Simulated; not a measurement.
# Ir2LiPb6AuAg2, revPBE +U: a self-consistent calculation at fixed positions

Program: an electronic-structure code (development build), plane waves with its own PAW datasets. The cell is a crystal's, with a point defect. It was generated, and needn't be a real material.

## Input

Lengths are in Å, energies in eV and positions fractional. Keys for the starting density, mixing and convergence are left out.

```yaml
crystal:
  lattice:
    - [3.407817, 5.709046, -0.032313]
    - [3.328691, -5.663329, 0.018021]
    - [2.309959, 0.049938, -7.860344]
  atoms:
    - { symbol: Ir, position: [0.326716, 0.668671, 0.989023] }
    - { symbol: Ir, position: [0.661912, 0.325778, 0.020835] }
    - { symbol: Li, position: [0.001956, 0.989998, 0.992251] }
    - { symbol: Pb, position: [0.390264, 0.38444, 0.813686] }
    - { symbol: Pb, position: [0.607118, 0.589447, 0.193623] }
    - { symbol: Pb, position: [0.734243, 0.066142, 0.83828] }
    - { symbol: Pb, position: [0.941074, 0.276756, 0.159696] }
    - { symbol: Pb, position: [0.271113, 0.92569, 0.156434] }
    - { symbol: Pb, position: [0.054515, 0.729335, 0.833508] }
    - { symbol: Au, position: [0.819279, 0.164932, 0.504677] }
    - { symbol: Ag, position: [0.163346, 0.827905, 0.490472] }
    - { symbol: Ag, position: [0.512285, 0.495762, 0.500992] }
kpoints:
  mp_grid: { grid: [3, 3, 3], shift: [0.5, 0.0, 0.0] }
magnetization:
  spin_polarized: false
scf:
  occupations: { method: cold, width: 0.0613 }
  lower_state_search: "off"
hamiltonian:
  pseudopotentials: { kind: paw }
  xc: revpbe
  hubbard:
    projectors: all-electron-ortho-atomic
    sites: [{ species: Ag, l: d, u_eff: 2.96 }]
basis:
  ecutwfc: 420
```

## Result

- Free energy: -123941.3933 eV per cell, -10328.4494 eV per atom (its zero depends on the PAW datasets)
- Energy extrapolated to zero smearing: -123941.3941 eV per cell
- Valence electrons: 178
- k-points at the start of the run: 14
- Spin: not polarised

Electrons near each atom are the smooth valence density's integral over a sphere (radii in Å: Ir 1.40, Li 1.40, Pb 1.40, Au 1.40, Ag 1.40). The spheres may overlap, only waves up to 11 Å⁻¹ are summed, and the values aren't ionic charges.

| Atom | Electrons |
|---|---|
| Ir 1 | 16.40 |
| Ir 2 | 16.46 |
| Li 3 | 3.37 |
| Pb 4 | 12.22 |
| Pb 5 | 12.28 |
| Pb 6 | 12.25 |
| Pb 7 | 12.32 |
| Pb 8 | 12.36 |
| Pb 9 | 12.26 |
| Au 10 | 17.81 |
| Ag 11 | 18.02 |
| Ag 12 | 18.26 |

Eigenvalues of the Hubbard occupation matrices (for one spin):

- Ag 11 4d: 0.98 0.99 0.99 1.00 1.00
- Ag 12 4d: 0.97 0.98 0.99 1.00 1.00

Long-wave Fourier components of the smooth valence density, as its integral over the cell times exp(-iG·r), in electrons:

| h k l | d, Å | Re | Im |
|---|---|---|---|
| 0 0 1 | 7.855 | 16.5 | -0.97 |
| 1 -1 0 | 5.686 | -14.5 | -4.55 |
| 1 0 0 | 5.642 | -11.9 | 1.53 |
| 0 1 0 | 5.590 | -12.6 | -0.80 |
| 1 0 1 | 5.253 | -5.17 | -1.69 |
| 0 1 1 | 5.184 | -7.48 | 1.05 |
| 1 -1 1 | 4.625 | -17.9 | 3.41 |
| 1 -1 -1 | 4.587 | -10.9 | 0.10 |
| 1 0 -1 | 4.117 | -8.49 | -3.31 |
| 0 1 -1 | 4.110 | -7.15 | -2.82 |
| 0 0 2 | 3.928 | 40.0 | -0.56 |
| 1 0 2 | 3.689 | -3.99 | 1.42 |
| 0 1 2 | 3.656 | -12.5 | 2.31 |
| 1 1 1 | 3.339 | -51.6 | -2.37 |

This state isn't known to be the ground state.
